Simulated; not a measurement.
# DyRe2, r2SCAN: a self-consistent calculation at fixed positions

Program: an electronic-structure code (development build), plane waves with its own PAW datasets. The cell is a known structure type with other elements put in, at an estimated volume. It was generated, and needn't be a real material.

## Input

Lengths are in Å, energies in eV and positions fractional. Keys for the starting density, mixing and convergence are left out.

```yaml
crystal:
  lattice:
    - [0.0, 3.475496, 0.0]
    - [3.475496, 0.0, 0.0]
    - [1.737748, 1.737748, -4.220245]
  atoms:
    - { symbol: Dy, position: [0.0, 0.0, 0.0] }
    - { symbol: Re, position: [0.33, 0.33, 0.34] }
    - { symbol: Re, position: [0.67, 0.67, 0.66] }
kpoints:
  mp_grid: { grid: [6, 6, 4], shift: [0.0, 0.0, 0.5] }
magnetization:
  spin_polarized: false
scf:
  occupations: { method: gaussian, width: 0.022 }
  lower_state_search: standard
hamiltonian:
  pseudopotentials: { kind: paw }
  xc: r2scan
basis:
  ecutwfc: 500
```

## Result

- Free energy: -32372.7808 eV per cell, -10790.9269 eV per atom (its zero depends on the PAW datasets)
- Energy extrapolated to zero smearing: -32372.7795 eV per cell
- Valence electrons: 50
- k-points at the start of the run: 72 (the crystal's symmetry wasn't imposed)
- Spin: not polarised

Electrons near each atom are the smooth valence density's integral over a sphere (radii in Å: Dy 1.40, Re 1.40). The spheres may overlap, only waves up to 11 Å⁻¹ are summed, and the values aren't ionic charges.

| Atom | Electrons |
|---|---|
| Dy 1 | 18.44 |
| Re 2 | 13.73 |
| Re 3 | 13.73 |

Long-wave Fourier components of the smooth valence density, as its integral over the cell times exp(-iG·r), in electrons:

| h k l | d, Å | Re | Im |
|---|---|---|---|
| 0 0 1 | 4.220 | 3.79 | 0.00 |
| 0 1 0 | 3.214 | 4.73 | 0.00 |
| 0 1 1 | 3.214 | 4.73 | 0.00 |
| 1 0 0 | 3.214 | 4.73 | 0.00 |
| 1 0 1 | 3.214 | 4.73 | 0.00 |
| 1 1 1 | 2.458 | 23.5 | 0.00 |
| 1 -1 0 | 2.458 | 23.5 | 0.00 |
| 0 1 2 | 2.187 | 20.0 | 0.00 |
| 0 1 -1 | 2.187 | 20.0 | 0.00 |
| 1 0 2 | 2.187 | 20.0 | 0.00 |
| 1 0 -1 | 2.187 | 20.0 | 0.00 |
| 1 1 0 | 2.124 | 3.76 | 0.00 |
| 1 1 2 | 2.124 | 3.76 | 0.00 |
| 1 -1 1 | 2.124 | 3.76 | 0.00 |

This state isn't known to be the ground state.
